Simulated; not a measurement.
# Tb2Cu2Sb4, PBE +U: a self-consistent calculation at fixed positions

Program: an electronic-structure code (development build), plane waves with its own PAW datasets. The cell is strained, with displaced atoms. It was generated, and needn't be a real material.

## Input

Lengths are in Å, energies in eV and positions fractional. Keys for the starting density, mixing and convergence are left out.

```yaml
crystal:
  lattice:
    - [4.240806, -0.028987, 8.1e-05]
    - [-0.028987, 4.253998, -0.011065]
    - [0.000189, -0.025707, 9.945903]
  atoms:
    - { symbol: Tb, position: [0.234628, 0.252096, 0.746046], spin: 6.0 }
    - { symbol: Tb, position: [0.772309, 0.744793, 0.265454], spin: -6.0 }
    - { symbol: Cu, position: [0.719168, 0.274382, 0.993203], spin: -1.0 }
    - { symbol: Cu, position: [0.240887, 0.755081, 0.002626], spin: 1.0 }
    - { symbol: Sb, position: [0.775447, 0.263258, 0.494421] }
    - { symbol: Sb, position: [0.278614, 0.774835, 0.488547] }
    - { symbol: Sb, position: [0.250477, 0.274345, 0.160383] }
    - { symbol: Sb, position: [0.803227, 0.736825, 0.833093] }
kpoints:
  mp_grid: { grid: [4, 4, 2], shift: [0.0, 0.0, 0.5] }
magnetization:
  spin_polarized: true
scf:
  occupations: { method: fermi_dirac }
hamiltonian:
  pseudopotentials: { kind: paw }
  xc: pbe
  hubbard:
    sites:
      - { species: Cu, l: d, u_eff: 2.32 }
      - { species: Tb, l: f, u_eff: 6.53 }
    projectors: all-electron-ortho-atomic
basis:
  ecutwfc: 420
```

## Result

- Free energy: -59078.7133 eV per cell, -7384.8392 eV per atom (its zero depends on the PAW datasets)
- Energy extrapolated to zero smearing: -59078.6825 eV per cell
- Valence electrons: 136
- k-points at the start of the run: 16
- Spin: collinear
- Total spin moment of the cell: about 0.0 μB

Electrons near each atom are the smooth valence density's integral over a sphere (radii in Å: Tb 1.40, Cu 1.40, Sb 1.40). The spheres may overlap, only waves up to 11 Å⁻¹ are summed, and the values aren't ionic charges. The spin moments are the program's own, from other spheres that don't overlap.

| Atom | Electrons | Spin moment, μB |
|---|---|---|
| Tb 1 | 16.73 | 6.06 |
| Tb 2 | 16.76 | -6.08 |
| Cu 3 | 18.57 | 0.00 |
| Cu 4 | 18.60 | 0.00 |
| Sb 5 | 13.21 | 0.00 |
| Sb 6 | 13.21 | 0.00 |
| Sb 7 | 13.30 | 0.01 |
| Sb 8 | 13.33 | -0.02 |

Long-wave Fourier components of the smooth valence density, as its integral over the cell times exp(-iG·r), in electrons:

| h k l | d, Å | Re | Im |
|---|---|---|---|
| 0 0 1 | 9.946 | 21.1 | -0.65 |
| 0 0 2 | 4.973 | 16.5 | 5.21 |
| 0 1 0 | 4.254 | -4.50 | 0.21 |
| 1 0 0 | 4.240 | 4.62 | -0.92 |
| 0 1 -1 | 3.918 | -14.3 | -1.72 |
| 0 1 1 | 3.904 | 6.27 | -0.33 |
| 1 0 -1 | 3.901 | -8.23 | -4.46 |
| 1 0 1 | 3.901 | 7.34 | 0.45 |
| 0 0 3 | 3.315 | -3.22 | -3.52 |
| 0 1 -2 | 3.241 | 18.9 | -0.93 |
| 1 0 -2 | 3.227 | 13.6 | -2.91 |
| 1 0 2 | 3.227 | -26.8 | 2.19 |
| 0 1 2 | 3.224 | -18.0 | 0.05 |
| 1 -1 0 | 3.024 | -6.46 | -8.43 |

This state isn't known to be the ground state. An open f shell has many self-consistent states, and a run often ends in a higher one.
